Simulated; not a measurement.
# Ge2F6B, r2SCAN: a self-consistent calculation at fixed positions

Program: an electronic-structure code (development build), plane waves with its own PAW datasets. The cell is a crystal's, with a point defect. It was generated, and needn't be a real material.

## Input

Lengths are in Å, energies in eV and positions fractional. Keys for the starting density, mixing and convergence are left out.

```yaml
crystal:
  lattice:
    - [5.177407, -0.000828, 0.001932]
    - [-2.589421, 4.482938, -0.000129]
    - [-2.587274, 1.495423, 4.480548]
  atoms:
    - { symbol: Ge, position: [0.017897, 0.963042, 0.083837] }
    - { symbol: Ge, position: [0.502435, 0.477025, 0.509256] }
    - { symbol: F, position: [0.139782, 0.589693, 0.266662] }
    - { symbol: F, position: [0.339086, 0.231877, 0.226985] }
    - { symbol: F, position: [0.713055, 0.854881, 0.259593] }
    - { symbol: F, position: [0.862601, 0.368164, 0.773167] }
    - { symbol: F, position: [0.613837, 0.73017, 0.714972] }
    - { symbol: F, position: [0.297817, 0.194369, 0.771308] }
    - { symbol: B, position: [0.279183, 0.792923, 0.626704] }
kpoints:
  mp_grid: { grid: [4, 4, 4], shift: [0.0, 0.0, 0.0] }
magnetization:
  spin_polarized: false
scf:
  occupations: { method: tetrahedron }
  lower_state_search: "off"
hamiltonian:
  pseudopotentials: { kind: paw }
  xc: r2scan
basis:
  ecutwfc: 500
```

## Result

- Free energy: -13613.4080 eV per cell, -1512.6009 eV per atom (its zero depends on the PAW datasets)
- Valence electrons: 73
- k-points at the start of the run: 36
- Spin: not polarised

Electrons near each atom are the smooth valence density's integral over a sphere (radii in Å: Ge 1.40, F 0.96, B 1.15). The spheres may overlap, only waves up to 11 Å⁻¹ are summed, and the values aren't ionic charges.

| Atom | Electrons |
|---|---|
| Ge 1 | 13.95 |
| Ge 2 | 14.43 |
| F 3 | 6.79 |
| F 4 | 6.90 |
| F 5 | 6.79 |
| F 6 | 6.75 |
| F 7 | 6.80 |
| F 8 | 6.80 |
| B 9 | 2.24 |

Long-wave Fourier components of the smooth valence density, as its integral over the cell times exp(-iG·r), in electrons:

| h k l | d, Å | Re | Im |
|---|---|---|---|
| 0 0 1 | 4.481 | -2.48 | -3.81 |
| 1 0 0 | 4.254 | -3.36 | -3.96 |
| 1 -1 -1 | 4.253 | -1.98 | 1.66 |
| 0 1 0 | 4.252 | -3.11 | 0.48 |
| 1 -1 0 | 3.731 | 24.7 | -2.67 |
| 0 1 1 | 3.730 | 25.7 | -8.90 |
| 1 0 -1 | 3.728 | 26.1 | 6.00 |
| 1 0 1 | 2.690 | 11.8 | -7.94 |
| 1 -1 -2 | 2.689 | 10.6 | 5.83 |
| 0 1 -1 | 2.688 | 10.5 | 5.26 |
| 2 -1 -1 | 2.589 | 6.13 | -1.75 |
| 1 -2 -1 | 2.588 | 8.89 | 1.11 |
| 1 1 0 | 2.588 | 1.35 | 1.83 |
| 1 -1 1 | 2.306 | -0.12 | -6.27 |

This state isn't known to be the ground state.
